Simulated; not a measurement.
# Ni2, PBE: a self-consistent calculation at fixed positions

Program: an electronic-structure code (development build), plane waves with its own PAW datasets. The system is an isolated atom, molecule or cluster in a periodic box.

## Input

Lengths are in Å, energies in eV and positions fractional. Keys for the starting density, mixing and convergence are left out.

```yaml
crystal:
  lattice:
    - [12.729148, 0.0, 0.0]
    - [0.0, 13.084166, 0.0]
    - [0.0, 0.0, 10.97387]
  atoms:
    - { symbol: Ni, position: [0.316767, 0.990909, 0.40399] }
    - { symbol: Ni, position: [0.399993, 0.126417, 0.25054] }
kpoints:
  mp_grid: { grid: [1, 1, 1], shift: [0.0, 0.0, 0.0] }
magnetization:
  spin_polarized: false
scf:
  occupations: { method: methfessel_paxton, width: 0.0187 }
  lower_state_search: "off"
hamiltonian:
  pseudopotentials: { kind: paw }
  xc: pbe
basis:
  ecutwfc: 420
```

## Result

- Free energy: -11671.1038 eV per cell, -5835.5519 eV per atom (its zero depends on the PAW datasets)
- Energy extrapolated to zero smearing: -11671.0999 eV per cell
- Valence electrons: 36
- k-points at the start of the run: 1
- Spin: not polarised

Electrons near each atom are the smooth valence density's integral over a sphere (radii in Å: Ni 1.38). The spheres may overlap, only waves up to 11 Å⁻¹ are summed, and the values aren't ionic charges.

| Atom | Electrons |
|---|---|
| Ni 1 | 16.87 |
| Ni 2 | 16.87 |

Long-wave Fourier components of the smooth valence density, as its integral over the cell times exp(-iG·r), in electrons:

| h k l | d, Å | Re | Im |
|---|---|---|---|
| 0 1 0 | 13.084 | 30.1 | -11.6 |
| 1 0 0 | 12.729 | -21.5 | -26.5 |
| 0 0 1 | 10.974 | -14.5 | -27.5 |
| 1 1 0 | 9.124 | -23.4 | -13.4 |
| 1 -1 0 | 9.124 | -10.5 | -32.5 |
| 0 1 1 | 8.408 | -25.9 | -22.6 |
| 0 1 -1 | 8.408 | -2.50 | 21.3 |
| 1 0 1 | 8.312 | -13.2 | 30.9 |
| 1 0 -1 | 8.312 | 25.0 | -4.95 |
| 1 1 1 | 7.016 | -1.18 | 33.1 |
| 1 1 -1 | 7.016 | 11.5 | -7.26 |
| 1 -1 1 | 7.016 | -18.9 | 19.4 |
| 1 -1 -1 | 7.016 | 31.6 | 5.53 |
| 0 2 0 | 6.542 | 16.5 | -15.0 |

This state isn't known to be the ground state.
